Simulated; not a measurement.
# Ga4Au4Lu4, a composed functional: a self-consistent calculation at fixed positions

Program: an electronic-structure code (development build), plane waves with its own PAW datasets. The cell is a known structure type with other elements put in, then strained and with its atoms displaced. It was generated, and needn't be a real material.

## Input

Lengths are in Å, energies in eV and positions fractional. Keys for the starting density, mixing and convergence are left out.

```yaml
crystal:
  lattice:
    - [7.254718, -0.173292, -0.008354]
    - [-0.108462, 4.547734, 0.073247]
    - [-0.009293, 0.13018, 7.885395]
  atoms:
    - { symbol: Ga, position: [0.7728, 0.260795, 0.629499] }
    - { symbol: Ga, position: [0.704826, 0.756309, 0.096892] }
    - { symbol: Ga, position: [0.302633, 0.207626, 0.915208] }
    - { symbol: Ga, position: [0.231437, 0.736845, 0.398848] }
    - { symbol: Au, position: [0.161642, 0.258827, 0.555055] }
    - { symbol: Au, position: [0.359224, 0.737588, 0.096646] }
    - { symbol: Au, position: [0.634594, 0.266238, 0.931614] }
    - { symbol: Au, position: [0.830893, 0.768568, 0.454855] }
    - { symbol: Lu, position: [0.502809, 0.238091, 0.304556] }
    - { symbol: Lu, position: [0.988552, 0.747261, 0.808032] }
    - { symbol: Lu, position: [0.013097, 0.235138, 0.180285] }
    - { symbol: Lu, position: [0.486557, 0.780134, 0.696865] }
kpoints:
  mp_grid: { grid: [3, 4, 3], shift: [0.0, 0.0, 0.5] }
magnetization:
  spin_polarized: false
scf:
  occupations: { method: fermi_dirac }
  lower_state_search: "off"
hamiltonian:
  pseudopotentials: { kind: paw }
  xc: { exchange: slater, correlation: pbe }
basis:
  ecutwfc: 420
```

## Result

- Free energy: -123426.3375 eV per cell, -10285.5281 eV per atom (its zero depends on the PAW datasets)
- Energy extrapolated to zero smearing: -123426.2284 eV per cell
- Valence electrons: 228
- k-points at the start of the run: 19
- Spin: not polarised

Electrons near each atom are the smooth valence density's integral over a sphere (radii in Å: Ga 1.40, Au 1.40, Lu 1.40). The spheres may overlap, only waves up to 11 Å⁻¹ are summed, and the values aren't ionic charges.

| Atom | Electrons |
|---|---|
| Ga 1 | 12.09 |
| Ga 2 | 12.12 |
| Ga 3 | 12.18 |
| Ga 4 | 12.15 |
| Au 5 | 17.80 |
| Au 6 | 17.94 |
| Au 7 | 17.98 |
| Au 8 | 17.75 |
| Lu 9 | 22.77 |
| Lu 10 | 22.72 |
| Lu 11 | 22.67 |
| Lu 12 | 22.74 |

Long-wave Fourier components of the smooth valence density, as its integral over the cell times exp(-iG·r), in electrons:

| h k l | d, Å | Re | Im |
|---|---|---|---|
| 0 0 1 | 7.882 | 2.00 | -0.09 |
| 1 0 0 | 7.248 | -9.15 | -1.67 |
| 1 0 -1 | 5.339 | -2.75 | -1.64 |
| 1 0 1 | 5.332 | -18.2 | 4.47 |
| 0 1 0 | 4.542 | 6.88 | 0.10 |
| 0 1 1 | 3.992 | -25.5 | -3.23 |
| 0 0 2 | 3.941 | -9.52 | -6.82 |
| 1 -1 0 | 3.934 | 0.08 | -0.93 |
| 0 1 -1 | 3.881 | 24.8 | -4.34 |
| 1 1 0 | 3.769 | -5.58 | -0.27 |
| 2 0 0 | 3.624 | 21.8 | 2.65 |
| 1 -1 -1 | 3.561 | -13.5 | 1.08 |
| 1 -1 1 | 3.480 | 4.18 | -10.2 |
| 1 0 -2 | 3.464 | 0.70 | 2.71 |

This state isn't known to be the ground state.
